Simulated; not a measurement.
# H2Nb, LC-ωPBE: a self-consistent calculation at fixed positions

Program: an electronic-structure code (development build), plane waves with its own PAW datasets. The cell is a known structure type with other elements put in, then strained and with its atoms displaced. It was generated, and needn't be a real material.

## Input

Lengths are in Å, energies in eV and positions fractional. Keys for the starting density, mixing and convergence are left out.

```yaml
crystal:
  lattice:
    - [-1.759733, 1.741036, 2.243569]
    - [1.690009, -1.748571, 2.194628]
    - [1.713642, 1.70248, -2.249499]
  atoms:
    - { symbol: H, position: [0.783754, 0.250716, 0.528333] }
    - { symbol: H, position: [0.286801, 0.733849, 0.520278] }
    - { symbol: Nb, position: [0.991799, 0.995694, 0.986019] }
kpoints:
  mp_grid: { grid: [4, 4, 5], shift: [0, 0, 0] }
magnetization:
  spin_polarized: false
scf:
  occupations: { method: fermi_dirac, width: 0.0927 }
hamiltonian:
  pseudopotentials: { kind: paw }
  xc: lc_wpbe
basis:
  ecutwfc: 420
```

## Result

The hybrid ran on the mesh above. Its free energy and density were then corrected to a 7×7×7 mesh, by adding the change that a PBE run showed between the two meshes.

- Free energy: -4582.3087 eV per cell, -1527.4362 eV per atom (its zero depends on the PAW datasets)
- Valence electrons: 15
- k-points at the start of the run: 42
- Spin: not polarised

Electrons near each atom are the smooth valence density's integral over a sphere (radii in Å: H 0.66, Nb 1.40). The spheres may overlap, only waves up to 11 Å⁻¹ are summed, and the values aren't ionic charges.

| Atom | Electrons |
|---|---|
| H 1 | 0.72 |
| H 2 | 0.72 |
| Nb 3 | 11.24 |

Long-wave Fourier components of the smooth valence density, as its integral over the cell times exp(-iG·r), in electrons:

| h k l | d, Å | Re | Im |
|---|---|---|---|
| 1 0 -1 | 2.742 | 6.00 | -0.21 |
| 0 1 -1 | 2.725 | 5.93 | -0.38 |
| 1 0 0 | 2.714 | 5.85 | 0.33 |
| 0 1 0 | 2.659 | 5.63 | 0.15 |
| 1 -1 0 | 2.453 | 4.14 | 0.44 |
| 0 0 1 | 2.388 | 3.85 | 0.61 |
| 1 1 -1 | 2.218 | 3.48 | -0.02 |
| 1 -1 1 | 1.721 | 3.26 | -0.02 |
| 1 -1 -1 | 1.701 | 3.22 | -0.24 |
| 2 0 -1 | 1.662 | 3.09 | -0.17 |
| 1 1 -2 | 1.646 | 3.03 | -0.13 |
| 0 2 -1 | 1.629 | 2.94 | 0.09 |
| 1 1 0 | 1.605 | 2.83 | 0.05 |
| 2 -1 0 | 1.471 | 1.74 | 0.09 |

A later search on this cell and these settings reached a state 14 meV per atom lower, so the state above isn't the ground state.
